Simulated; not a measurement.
# P2Cs2H4O8, a composed functional: a self-consistent calculation at fixed positions

Program: an electronic-structure code (development build), plane waves with its own PAW datasets. The cell is a slab in vacuum. It was generated, and needn't be a real material.

## Input

Lengths are in Å, energies in eV and positions fractional. Keys for the starting density, mixing and convergence are left out.

```yaml
crystal:
  lattice:
    - [6.451705, 0.0, 0.0]
    - [-0.233313, 4.815348, 0.0]
    - [0.0, 0.0, 22.97018046]
  atoms:
    - { symbol: P, position: [0.796041, 0.639007, 0.5709764] }
    - { symbol: P, position: [0.259793, 0.816873, 0.42259529] }
    - { symbol: Cs, position: [0.297119, 0.151011, 0.5787662] }
    - { symbol: Cs, position: [0.782786, 0.324055, 0.41645897] }
    - { symbol: H, position: [0.808607, 0.208995, 0.62995502] }
    - { symbol: H, position: [0.244001, 0.222657, 0.37004498] }
    - { symbol: O, position: [0.812177, 0.420056, 0.61789728] }
    - { symbol: O, position: [0.257369, 0.03505, 0.37393524] }
    - { symbol: O, position: [0.790487, 0.909728, 0.59961112] }
    - { symbol: O, position: [0.263897, 0.523337, 0.39444461] }
    - { symbol: H, position: [0.547865, 0.757089, 0.49793172] }
    - { symbol: H, position: [0.024267, 0.752075, 0.49245008] }
    - { symbol: O, position: [0.581587, 0.577565, 0.53447405] }
    - { symbol: O, position: [0.066856, 0.899157, 0.46018925] }
    - { symbol: O, position: [0.488707, 0.869471, 0.45758551] }
    - { symbol: O, position: [0.998624, 0.573062, 0.53685789] }
kpoints:
  mp_grid: { grid: [3, 4, 1], shift: [0.5, 0.0, 0.0] }
magnetization:
  spin_polarized: false
scf:
  occupations: { method: fermi_dirac, width: 0.1112 }
  lower_state_search: "off"
hamiltonian:
  pseudopotentials: { kind: paw }
  xc: { exchange: r2scan, correlation: pbe }
efield:
  axis: 3
  dipole_correction: true
  amplitude: -0.137
basis:
  ecutwfc: 500
```

## Result

- Free energy: -17509.8845 eV per cell, -1094.3678 eV per atom (its zero depends on the PAW datasets)
- Energy extrapolated to zero smearing: -17509.8845 eV per cell
- Valence electrons: 80
- k-points at the start of the run: 7
- Spin: not polarised

Electrons near each atom are the smooth valence density's integral over a sphere (radii in Å: P 1.39, Cs 1.40, H 0.66, O 0.95). The spheres may overlap, only waves up to 11 Å⁻¹ are summed, and the values aren't ionic charges.

| Atom | Electrons |
|---|---|
| P 1 | 9.72 |
| P 2 | 8.75 |
| Cs 3 | 6.70 |
| Cs 4 | 6.70 |
| H 5 | 0.82 |
| H 6 | 1.18 |
| O 7 | 6.09 |
| O 8 | 6.17 |
| O 9 | 6.00 |
| O 10 | 5.88 |
| H 11 | 0.86 |
| H 12 | 0.96 |
| O 13 | 5.91 |
| O 14 | 6.03 |
| O 15 | 5.89 |
| O 16 | 5.94 |

Long-wave Fourier components of the smooth valence density, as its integral over the cell times exp(-iG·r), in electrons:

| h k l | d, Å | Re | Im |
|---|---|---|---|
| 0 0 1 | 22.970 | -68.9 | -1.22 |
| 0 0 2 | 11.485 | 40.6 | 1.36 |
| 0 0 3 | 7.657 | -8.04 | -0.22 |
| 1 0 0 | 6.444 | 3.68 | -0.35 |
| 1 0 1 | 6.205 | -16.8 | 2.32 |
| 1 0 -1 | 6.205 | 11.0 | -2.57 |
| 0 0 4 | 5.742 | -15.7 | -1.42 |
| 1 0 2 | 5.620 | 21.5 | -2.51 |
| 1 0 -2 | 5.620 | -19.7 | 4.78 |
| 1 0 3 | 4.930 | -15.9 | 1.32 |
| 1 0 -3 | 4.930 | 18.4 | -4.84 |
| 0 1 0 | 4.815 | -1.63 | 7.73 |
| 0 1 1 | 4.713 | 2.16 | -12.5 |
| 0 1 -1 | 4.713 | 1.40 | -4.93 |

This state isn't known to be the ground state.
